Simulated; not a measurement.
# La2H3, ωPBEh: a self-consistent calculation at fixed positions

Program: an electronic-structure code (development build), plane waves with its own PAW datasets. The cell is a crystal's, with a point defect. It was generated, and needn't be a real material.

## Input

Lengths are in Å, energies in eV and positions fractional. Keys for the starting density, mixing and convergence are left out.

```yaml
crystal:
  lattice:
    - [-2.878806, 5.703793, 2.849626]
    - [2.877876, -0.009106, 2.866908]
    - [2.867655, 2.845764, 0.001114]
  atoms:
    - { symbol: La, position: [0.004142, 0.014801, 0.981031] }
    - { symbol: La, position: [0.498631, 0.503302, 0.012885] }
    - { symbol: H, position: [0.633869, 0.861086, 0.267088] }
    - { symbol: H, position: [0.376065, 0.155917, 0.726397] }
    - { symbol: H, position: [0.862349, 0.58954, 0.777929] }
kpoints:
  mp_grid: { grid: [2, 3, 3], shift: [0, 0, 0] }
magnetization:
  spin_polarized: false
scf:
  occupations: { method: gaussian, width: 0.126 }
hamiltonian:
  pseudopotentials: { kind: paw }
  xc: wpbeh
basis:
  ecutwfc: 420
```

## Result

The hybrid ran on the mesh above. Its free energy and density were then corrected to a 3×5×6 mesh, by adding the change that a PBE run showed between the two meshes.

- Free energy: -12550.5032 eV per cell, -2510.1006 eV per atom (its zero depends on the PAW datasets)
- Valence electrons: 25
- k-points at the start of the run: 10
- Spin: not polarised

Electrons near each atom are the smooth valence density's integral over a sphere (radii in Å: La 1.40, H 0.66). The spheres may overlap, only waves up to 11 Å⁻¹ are summed, and the values aren't ionic charges.

| Atom | Electrons |
|---|---|
| La 1 | 8.09 |
| La 2 | 8.10 |
| H 3 | 0.66 |
| H 4 | 0.67 |
| H 5 | 0.65 |

Long-wave Fourier components of the smooth valence density, as its integral over the cell times exp(-iG·r), in electrons:

| h k l | d, Å | Re | Im |
|---|---|---|---|
| 1 0 0 | 6.604 | -0.71 | 0.49 |
| 0 1 1 | 3.460 | 0.66 | -0.07 |
| 0 1 0 | 3.459 | 0.27 | 0.07 |
| 1 0 1 | 3.440 | 0.82 | 1.46 |
| 1 -1 0 | 3.316 | 9.25 | -0.39 |
| 2 0 0 | 3.302 | 8.85 | 0.67 |
| 1 1 1 | 3.301 | 9.14 | -1.24 |
| 0 0 1 | 3.300 | 8.92 | 0.98 |
| 1 -1 -1 | 2.873 | 5.16 | 0.18 |
| 1 1 0 | 2.862 | 5.18 | -0.59 |
| 2 0 1 | 2.851 | 5.10 | 0.08 |
| 2 -1 0 | 2.634 | -0.74 | -0.49 |
| 1 0 -1 | 2.626 | -0.34 | -1.00 |
| 2 1 1 | 2.619 | -0.46 | -0.08 |

This state isn't known to be the ground state.
